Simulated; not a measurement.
# B2O6Ba2Na2, PBE: a self-consistent calculation at fixed positions

Program: an electronic-structure code (development build), plane waves with its own PAW datasets. The cell is disordered. It was generated, and needn't be a real material.

## Input

Lengths are in Å, energies in eV and positions fractional. Keys for the starting density, mixing and convergence are left out.

```yaml
crystal:
  lattice:
    - [5.397694, 0.603437, -0.335571]
    - [0.068659, 6.028592, -0.604119]
    - [-0.08813, -0.300373, 5.628052]
  atoms:
    - { symbol: B, position: [0.589846, 0.66909, 0.834088] }
    - { symbol: B, position: [0.936363, 0.520376, 0.295217] }
    - { symbol: O, position: [0.061053, 0.940875, 0.545048] }
    - { symbol: O, position: [0.289869, 0.028439, 0.752843] }
    - { symbol: Ba, position: [0.06386, 0.446788, 0.806103] }
    - { symbol: Ba, position: [0.436829, 0.557984, 0.35594] }
    - { symbol: O, position: [0.317476, 0.797142, 0.995547] }
    - { symbol: O, position: [0.428748, 0.967177, 0.243098] }
    - { symbol: O, position: [0.482894, 0.094107, 0.003629] }
    - { symbol: O, position: [0.551375, 0.392017, 0.911717] }
    - { symbol: Na, position: [0.008398, 0.107574, 0.192866] }
    - { symbol: Na, position: [0.651281, 0.104333, 0.595866] }
kpoints:
  mp_grid: { grid: [4, 3, 3], shift: [0.0, 0.5, 0.5] }
magnetization:
  spin_polarized: false
scf:
  occupations: { method: fermi_dirac }
  lower_state_search: "off"
hamiltonian:
  pseudopotentials: { kind: paw }
  xc: pbe
basis:
  ecutwfc: 420
```

## Result

- Free energy: -18572.0547 eV per cell, -1547.6712 eV per atom (its zero depends on the PAW datasets)
- Energy extrapolated to zero smearing: -18571.9393 eV per cell
- Valence electrons: 80
- k-points at the start of the run: 19
- Spin: not polarised

Electrons near each atom are the smooth valence density's integral over a sphere (radii in Å: B 1.15, O 0.95, Ba 1.40, Na 1.40). The spheres may overlap, only waves up to 11 Å⁻¹ are summed, and the values aren't ionic charges.

| Atom | Electrons |
|---|---|
| B 1 | 2.41 |
| B 2 | 2.27 |
| O 3 | 5.43 |
| O 4 | 5.44 |
| Ba 5 | 7.47 |
| Ba 6 | 7.48 |
| O 7 | 5.50 |
| O 8 | 5.44 |
| O 9 | 5.40 |
| O 10 | 5.54 |
| Na 11 | 8.37 |
| Na 12 | 8.43 |

Long-wave Fourier components of the smooth valence density, as its integral over the cell times exp(-iG·r), in electrons:

| h k l | d, Å | Re | Im |
|---|---|---|---|
| 0 1 0 | 5.947 | 13.4 | -6.36 |
| 0 0 1 | 5.559 | 5.49 | 2.42 |
| 1 0 0 | 5.386 | -10.4 | -10.6 |
| 0 1 -1 | 4.388 | -6.88 | 1.01 |
| 1 1 0 | 4.247 | 6.96 | -6.41 |
| 1 0 -1 | 4.000 | -5.29 | -4.36 |
| 0 1 1 | 3.798 | -0.75 | -3.95 |
| 1 -1 0 | 3.779 | -8.38 | -3.46 |
| 1 0 1 | 3.749 | -7.75 | -8.52 |
| 1 1 -1 | 3.657 | 3.03 | -1.96 |
| 1 -1 1 | 3.194 | 3.70 | -8.39 |
| 1 1 1 | 3.149 | -9.80 | -11.7 |
| 1 -1 -1 | 3.060 | -10.7 | 1.81 |
| 0 2 0 | 2.974 | 19.2 | -8.36 |

This state isn't known to be the ground state.
